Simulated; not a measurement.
# Ni2N2, PBE +U: a self-consistent calculation at fixed positions

Program: an electronic-structure code (development build), plane waves with its own PAW datasets. The cell is a known structure type with other elements put in, at an estimated volume. It was generated, and needn't be a real material.

## Input

Lengths are in Å, energies in eV and positions fractional. Keys for the starting density, mixing and convergence are left out.

```yaml
crystal:
  lattice:
    - [2.156117, 2.156117, 0.0]
    - [-2.156117, 2.156117, 0.0]
    - [0.0, 0.0, 4.312234]
  atoms:
    - { symbol: Ni, position: [0.0, 0.0, 0.0], spin: 2.0 }
    - { symbol: Ni, position: [0.5, 0.5, 0.5], spin: -2.0 }
    - { symbol: "N", position: [0.5, 0.0, 0.25] }
    - { symbol: "N", position: [0.0, 0.5, 0.75] }
kpoints:
  mp_grid: { grid: [6, 6, 4], shift: [0.0, 0.0, 0.0] }
magnetization:
  spin_polarized: true
scf:
  occupations: { method: fermi_dirac }
hamiltonian:
  pseudopotentials: { kind: paw }
  xc: pbe
  hubbard:
    sites: [{ species: Ni, l: d, u_eff: 4.97 }]
    projectors: all-electron-ortho-atomic
basis:
  ecutwfc: 420
```

## Result

- Free energy: -12439.8022 eV per cell, -3109.9506 eV per atom (its zero depends on the PAW datasets)
- Energy extrapolated to zero smearing: -12439.7628 eV per cell
- Valence electrons: 46
- k-points at the start of the run: 30
- Spin: collinear
- Total spin moment of the cell: about 0.0 μB

Electrons near each atom are the smooth valence density's integral over a sphere (radii in Å: Ni 1.38, N 1.02). The spheres may overlap, only waves up to 11 Å⁻¹ are summed, and the values aren't ionic charges. The spin moments are the program's own, from other spheres that don't overlap.

| Atom | Electrons | Spin moment, μB |
|---|---|---|
| Ni 1 | 18.64 | 0.98 |
| Ni 2 | 18.64 | -0.98 |
| N 3 | 4.93 | 0.00 |
| N 4 | 4.93 | 0.00 |

Long-wave Fourier components of the smooth valence density, as its integral over the cell times exp(-iG·r), in electrons:

| h k l | d, Å | Re | Im |
|---|---|---|---|
| 0 1 1 | 2.490 | 24.4 | -5.62 |
| 0 1 -1 | 2.490 | 24.4 | 5.62 |
| 1 0 1 | 2.490 | 24.4 | 5.62 |
| 1 0 -1 | 2.490 | 24.4 | -5.62 |
| 0 0 2 | 2.156 | 17.6 | 0.00 |
| 1 1 0 | 2.156 | 17.6 | 0.00 |
| 1 -1 0 | 2.156 | 17.6 | 0.00 |
| 0 2 0 | 1.525 | 18.1 | 0.00 |
| 1 1 2 | 1.525 | 18.1 | 0.00 |
| 1 1 -2 | 1.525 | 18.1 | 0.00 |
| 1 -1 2 | 1.525 | 18.1 | 0.00 |
| 1 -1 -2 | 1.525 | 18.1 | 0.00 |
| 2 0 0 | 1.525 | 18.1 | 0.00 |
| 0 1 3 | 1.300 | 12.7 | 1.19 |

This state isn't known to be the ground state.
